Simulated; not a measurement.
# Hf4Si4Pd4, PBE: a self-consistent calculation at fixed positions

Program: an electronic-structure code (development build), plane waves with its own PAW datasets. The cell is disordered. It was generated, and needn't be a real material.

## Input

Lengths are in Å, energies in eV and positions fractional. Keys for the starting density, mixing and convergence are left out.

```yaml
crystal:
  lattice:
    - [7.704823, 0.568789, -0.285182]
    - [0.680938, 4.985153, 1.00393]
    - [1.127806, -0.069806, 5.316723]
  atoms:
    - { symbol: Hf, position: [0.616216, 0.319937, 0.350706] }
    - { symbol: Hf, position: [0.163881, 0.428952, 0.646057] }
    - { symbol: Hf, position: [0.275347, 0.280672, 0.147136] }
    - { symbol: Hf, position: [0.897877, 0.736576, 0.159795] }
    - { symbol: Si, position: [0.927707, 0.242809, 0.090601] }
    - { symbol: Si, position: [0.642496, 0.087545, 0.969622] }
    - { symbol: Si, position: [0.793179, 0.881822, 0.66396] }
    - { symbol: Si, position: [0.423798, 0.046138, 0.775478] }
    - { symbol: Pd, position: [0.806624, 0.408653, 0.701983], spin: 1.0 }
    - { symbol: Pd, position: [0.566708, 0.808554, 0.457261], spin: 1.0 }
    - { symbol: Pd, position: [0.084363, 0.976144, 0.527395], spin: 1.0 }
    - { symbol: Pd, position: [0.364346, 0.748639, 0.164802], spin: 1.0 }
kpoints:
  mp_grid: { grid: [3, 4, 4], shift: [0.0, 0.0, 0.0] }
magnetization:
  spin_polarized: true
scf:
  occupations: { method: fermi_dirac }
hamiltonian:
  pseudopotentials: { kind: paw }
  xc: pbe
basis:
  ecutwfc: 420
```

## Result

- Free energy: -93321.4995 eV per cell, -7776.7916 eV per atom (its zero depends on the PAW datasets)
- Energy extrapolated to zero smearing: -93321.3624 eV per cell
- Valence electrons: 192
- k-points at the start of the run: 26
- Spin: collinear, with every site's spin moment under 0.01 μB

Electrons near each atom are the smooth valence density's integral over a sphere (radii in Å: Hf 1.40, Si 1.40, Pd 1.40). The spheres may overlap, only waves up to 11 Å⁻¹ are summed, and the values aren't ionic charges.

| Atom | Electrons |
|---|---|
| Hf 1 | 24.26 |
| Hf 2 | 24.07 |
| Hf 3 | 24.23 |
| Hf 4 | 24.07 |
| Si 5 | 3.77 |
| Si 6 | 4.14 |
| Si 7 | 4.01 |
| Si 8 | 4.01 |
| Pd 9 | 17.68 |
| Pd 10 | 17.78 |
| Pd 11 | 17.46 |
| Pd 12 | 17.56 |

Long-wave Fourier components of the smooth valence density, as the integral over the cell of the density times exp(-iG·r), in electrons:

| h k l | d, Å | Re | Im |
|---|---|---|---|
| 1 0 0 | 7.511 | 2.77 | -6.88 |
| 0 0 1 | 5.270 | -24.1 | -33.1 |
| 0 1 0 | 4.949 | -21.1 | -8.65 |
| 1 0 1 | 4.616 | 3.07 | 15.9 |
| 1 1 0 | 4.493 | -17.2 | 5.44 |
| 1 0 -1 | 4.064 | 3.69 | -34.6 |
| 0 1 1 | 3.981 | 13.4 | -3.27 |
| 1 1 1 | 3.922 | -0.56 | 7.72 |
| 1 -1 0 | 3.847 | 10.8 | -7.54 |
| 2 0 0 | 3.756 | -16.5 | -9.52 |
| 0 1 -1 | 3.323 | -13.6 | 15.8 |
| 2 0 1 | 3.274 | 4.40 | 48.0 |
| 2 1 0 | 3.267 | -6.45 | 33.8 |
| 1 -1 -1 | 3.217 | 27.5 | 14.1 |

This state isn't known to be the ground state.
